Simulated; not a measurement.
# Rb2In2, r2SCAN with spin-orbit coupling: a self-consistent calculation at fixed positions

Program: an electronic-structure code (development build), plane waves with its own PAW datasets. The cell is a known structure type with other elements put in, at an estimated volume. It was generated, and needn't be a real material.

## Input

Lengths are in Å, energies in eV and positions fractional. Keys for the starting density, mixing and convergence are left out.

```yaml
crystal:
  lattice:
    - [5.298746, 0.0, 0.0]
    - [0.0, 5.298746, 0.0]
    - [0.0, 0.0, 5.051012]
  atoms:
    - { symbol: Rb, position: [0.0, 0.5, 0.393] }
    - { symbol: Rb, position: [0.5, 0.0, 0.607] }
    - { symbol: In, position: [0.0, 0.0, 0.0] }
    - { symbol: In, position: [0.5, 0.5, 0.0] }
kpoints:
  mp_grid: { grid: [4, 4, 4], shift: [0.5, 0.5, 0.0] }
magnetization:
  noncollinear: true
  spin_orbit: true
scf:
  occupations: { method: fermi_dirac, width: 0.0127 }
hamiltonian:
  pseudopotentials: { kind: paw_fr }
  xc: r2scan
basis:
  ecutwfc: 500
```

## Result

- Free energy: -17751.2442 eV per cell, -4437.8110 eV per atom (its zero depends on the PAW datasets)
- Energy extrapolated to zero smearing: -17751.2429 eV per cell
- Valence electrons: 44
- k-points at the start of the run: 9
- Spin: spinor wavefunctions, with every site's spin moment under 0.01 μB

Electrons near each atom are the smooth valence density's integral over a sphere (radii in Å: Rb 1.40, In 1.40). The spheres may overlap, only waves up to 11 Å⁻¹ are summed, and the values aren't ionic charges.

| Atom | Electrons |
|---|---|
| Rb 1 | 7.52 |
| Rb 2 | 7.52 |
| In 3 | 11.38 |
| In 4 | 11.38 |

Long-wave Fourier components of the smooth valence density, as its integral over the cell times exp(-iG·r), in electrons:

| h k l | d, Å | Re | Im |
|---|---|---|---|
| 0 0 1 | 5.051 | 10.9 | 0.00 |
| 1 1 0 | 3.747 | 7.30 | 0.00 |
| 1 -1 0 | 3.747 | 7.30 | 0.00 |
| 0 1 1 | 3.656 | 0.00 | 6.33 |
| 0 1 -1 | 3.656 | 0.00 | -6.33 |
| 1 0 1 | 3.656 | 0.00 | -6.33 |
| 1 0 -1 | 3.656 | 0.00 | 6.33 |
| 1 1 1 | 3.009 | 21.6 | 0.00 |
| 1 1 -1 | 3.009 | 21.6 | 0.00 |
| 1 -1 1 | 3.009 | 21.6 | 0.00 |
| 1 -1 -1 | 3.009 | 21.6 | 0.00 |
| 0 2 0 | 2.649 | 20.3 | 0.00 |
| 2 0 0 | 2.649 | 20.3 | 0.00 |
| 0 0 2 | 2.526 | 14.2 | 0.00 |

A later search on this cell and these settings reached a lower state, so the state above isn't the ground state.
